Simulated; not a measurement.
# Sc4Tl2Sb2, revPBE: a self-consistent calculation at fixed positions

Program: an electronic-structure code (development build), plane waves with its own PAW datasets. The cell is a known structure type with other elements put in, at an estimated volume, with no exact symmetry. It was generated, and needn't be a real material.

## Input

Lengths are in Å, energies in eV and positions fractional. Keys for the starting density, mixing and convergence are left out.

```yaml
crystal:
  lattice:
    - [4.72625819, 3.76581208, 0.10739612]
    - [4.7209534, -3.75913207, -0.01747662]
    - [-0.05408912, -0.09459619, -5.76650629]
  atoms:
    - { symbol: Sc, position: [0.682084, 0.001904, 0.836182] }
    - { symbol: Sc, position: [0.288359, 0.007684, 0.265732] }
    - { symbol: Sc, position: [0.942642, 0.706855, 0.248047] }
    - { symbol: Sc, position: [0.934208, 0.325738, 0.726083] }
    - { symbol: Tl, position: [0.47097, 0.520891, 0.005907] }
    - { symbol: Tl, position: [0.475901, 0.524261, 0.481342] }
    - { symbol: Sb, position: [0.257882, 0.806776, 0.730248] }
    - { symbol: Sb, position: [0.760582, 0.257884, 0.271734] }
kpoints:
  mp_grid: { grid: [3, 3, 3], shift: [0.5, 0.0, 0.5] }
magnetization:
  spin_polarized: false
scf:
  occupations: { method: fermi_dirac, width: 0.0222 }
  lower_state_search: "off"
hamiltonian:
  pseudopotentials: { kind: paw }
  xc: revpbe
basis:
  ecutwfc: 420
```

## Result

- Free energy: -44441.2443 eV per cell, -5555.1555 eV per atom (its zero depends on the PAW datasets)
- Energy extrapolated to zero smearing: -44441.2368 eV per cell
- Valence electrons: 100
- k-points at the start of the run: 14
- Spin: not polarised

Electrons near each atom are the smooth valence density's integral over a sphere (radii in Å: Sc 1.40, Tl 1.40, Sb 1.40). The spheres may overlap, only waves up to 11 Å⁻¹ are summed, and the values aren't ionic charges.

| Atom | Electrons |
|---|---|
| Sc 1 | 9.46 |
| Sc 2 | 9.41 |
| Sc 3 | 9.38 |
| Sc 4 | 9.47 |
| Tl 5 | 11.72 |
| Tl 6 | 11.80 |
| Sb 7 | 13.46 |
| Sb 8 | 13.45 |

Long-wave Fourier components of the smooth valence density, as its integral over the cell times exp(-iG·r), in electrons:

| h k l | d, Å | Re | Im |
|---|---|---|---|
| 1 0 0 | 5.887 | -9.96 | 2.84 |
| 0 1 0 | 5.881 | -5.74 | 2.41 |
| 0 0 1 | 5.763 | -0.64 | -2.99 |
| 1 1 0 | 4.723 | 30.9 | -7.51 |
| 1 0 -1 | 4.198 | -10.1 | 4.75 |
| 0 1 1 | 4.146 | -3.38 | 4.41 |
| 0 1 -1 | 4.088 | 10.0 | -2.00 |
| 1 0 1 | 4.043 | 4.86 | 2.54 |
| 1 -1 0 | 3.761 | -13.9 | -1.06 |
| 1 1 -1 | 3.687 | -7.15 | 5.09 |
| 1 1 1 | 3.620 | -0.57 | 7.83 |
| 1 -1 -1 | 3.198 | 20.8 | 11.0 |
| 1 -1 1 | 3.103 | -16.6 | -3.90 |
| 2 0 0 | 2.943 | -5.39 | 13.3 |

This state isn't known to be the ground state.
